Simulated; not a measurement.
# NAlO2H2, HSE06: a self-consistent calculation at fixed positions

Program: an electronic-structure code (development build), plane waves with its own PAW datasets. The system is an isolated atom, molecule or cluster in a periodic box.

## Input

Lengths are in Å, energies in eV and positions fractional. Keys for the starting density, mixing and convergence are left out.

```yaml
crystal:
  lattice:
    - [10.245077, 0.0, 0.0]
    - [0.0, 12.320661, 0.0]
    - [0.0, 0.0, 9.554534]
  atoms:
    - { symbol: "N", position: [0.383933331, 0.626232044, 0.483523722] }
    - { symbol: Al, position: [0.42607332, 0.497862035, 0.533383018] }
    - { symbol: O, position: [0.470336659, 0.363599173, 0.588318331] }
    - { symbol: O, position: [0.589453022, 0.358654927, 0.581196417] }
    - { symbol: H, position: [0.444266058, 0.6807455, 0.411681669] }
    - { symbol: H, position: [0.616066669, 0.3192545, 0.495006449] }
kpoints:
  mp_grid: { grid: [1, 1, 1], shift: [0, 0, 0] }
magnetization:
  spin_polarized: false
scf:
  occupations: { method: fermi_dirac }
hamiltonian:
  pseudopotentials: { kind: paw }
  xc: hse06
total_charge: 1
basis:
  ecutwfc: 420
```

## Result

- Free energy: -2073.6918 eV per cell, -345.6153 eV per atom (its zero depends on the PAW datasets)
- Valence electrons: 21
- k-points at the start of the run: 1
- Spin: not polarised

Electrons near each atom are the smooth valence density's integral over a sphere (radii in Å: N 1.02, Al 1.40, O 0.95, H 0.66). The spheres may overlap, only waves up to 11 Å⁻¹ are summed, and the values aren't ionic charges.

| Atom | Electrons |
|---|---|
| N 1 | 4.78 |
| Al 2 | 2.76 |
| O 3 | 6.16 |
| O 4 | 6.26 |
| H 5 | 0.72 |
| H 6 | 0.98 |

Long-wave Fourier components of the smooth valence density, as its integral over the cell times exp(-iG·r), in electrons:

| h k l | d, Å | Re | Im |
|---|---|---|---|
| 0 1 0 | 12.321 | -13.8 | -5.41 |
| 1 0 0 | 10.245 | -17.4 | -1.94 |
| 0 0 1 | 9.555 | -18.2 | 5.42 |
| 1 1 0 | 7.877 | 16.0 | 7.02 |
| 1 -1 0 | 7.877 | 6.82 | -3.67 |
| 0 1 1 | 7.550 | 17.2 | 0.60 |
| 0 1 -1 | 7.550 | 6.76 | 7.64 |
| 1 0 1 | 6.987 | 13.7 | -2.94 |
| 1 0 -1 | 6.987 | 16.4 | 6.83 |
| 0 2 0 | 6.160 | -1.50 | 6.19 |
| 1 1 1 | 6.078 | -17.8 | -2.26 |
| 1 1 -1 | 6.078 | -10.2 | -9.38 |
| 1 -1 1 | 6.078 | -0.35 | 5.34 |
| 1 -1 -1 | 6.078 | -11.0 | -0.27 |

This state isn't known to be the ground state.
